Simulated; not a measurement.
# C2OH6, PBE: a self-consistent calculation at fixed positions

Program: an electronic-structure code (development build), plane waves with its own PAW datasets. The system is an isolated atom, molecule or cluster in a periodic box.

## Input

Lengths are in Å, energies in eV and positions fractional. Keys for the starting density, mixing and convergence are left out.

```yaml
crystal:
  lattice:
    - [14.36704, 0.0, 0.0]
    - [0.0, 12.911633, 0.0]
    - [0.0, 0.0, 14.043957]
  atoms:
    - { symbol: C, position: [0.572908379, 0.505987102, 0.458543359] }
    - { symbol: O, position: [0.493364684, 0.56776611, 0.45967345] }
    - { symbol: C, position: [0.439385605, 0.530586443, 0.533129526] }
    - { symbol: H, position: [0.562292354, 0.424259706, 0.450386086] }
    - { symbol: H, position: [0.618718548, 0.515237682, 0.390052876] }
    - { symbol: H, position: [0.616008757, 0.515377831, 0.513630505] }
    - { symbol: H, position: [0.488724274, 0.544725688, 0.609947124] }
    - { symbol: H, position: [0.422068405, 0.446769541, 0.538282982] }
    - { symbol: H, position: [0.381281452, 0.575740294, 0.549296791] }
kpoints:
  mp_grid: { grid: [1, 1, 1], shift: [0.0, 0.0, 0.0] }
magnetization:
  spin_polarized: false
scf:
  occupations: { method: gaussian, width: 0.0991 }
  lower_state_search: "off"
hamiltonian:
  pseudopotentials: { kind: paw }
  xc: pbe
basis:
  ecutwfc: 420
```

## Result

- Free energy: -1163.6580 eV per cell, -129.2953 eV per atom (its zero depends on the PAW datasets)
- Energy extrapolated to zero smearing: -1163.6580 eV per cell
- Valence electrons: 20
- k-points at the start of the run: 1
- Spin: not polarised

Electrons near each atom are the smooth valence density's integral over a sphere (radii in Å: C 1.06, O 0.95, H 0.66). The spheres may overlap, only waves up to 11 Å⁻¹ are summed, and the values aren't ionic charges.

| Atom | Electrons |
|---|---|
| C 1 | 4.89 |
| O 2 | 6.01 |
| C 3 | 4.72 |
| H 4 | 0.91 |
| H 5 | 0.79 |
| H 6 | 1.01 |
| H 7 | 0.70 |
| H 8 | 0.85 |
| H 9 | 0.94 |

Long-wave Fourier components of the smooth valence density, as its integral over the cell times exp(-iG·r), in electrons:

| h k l | d, Å | Re | Im |
|---|---|---|---|
| 1 0 0 | 14.367 | -18.0 | 0.51 |
| 0 0 1 | 14.044 | -18.6 | -1.41 |
| 0 1 0 | 12.912 | -18.6 | 3.55 |
| 1 0 1 | 10.043 | 18.2 | 0.90 |
| 1 0 -1 | 10.043 | 15.3 | -1.66 |
| 1 1 0 | 9.603 | 17.2 | -3.91 |
| 1 -1 0 | 9.603 | 16.2 | 2.74 |
| 0 1 1 | 9.505 | 17.5 | -2.01 |
| 0 1 -1 | 9.505 | 17.0 | -4.59 |
| 1 1 1 | 7.927 | -17.6 | 2.49 |
| 1 1 -1 | 7.927 | -14.4 | 4.62 |
| 1 -1 1 | 7.927 | -16.1 | -3.89 |
| 1 -1 -1 | 7.927 | -13.9 | -1.40 |
| 2 0 0 | 7.184 | 12.9 | -0.55 |

This state isn't known to be the ground state.
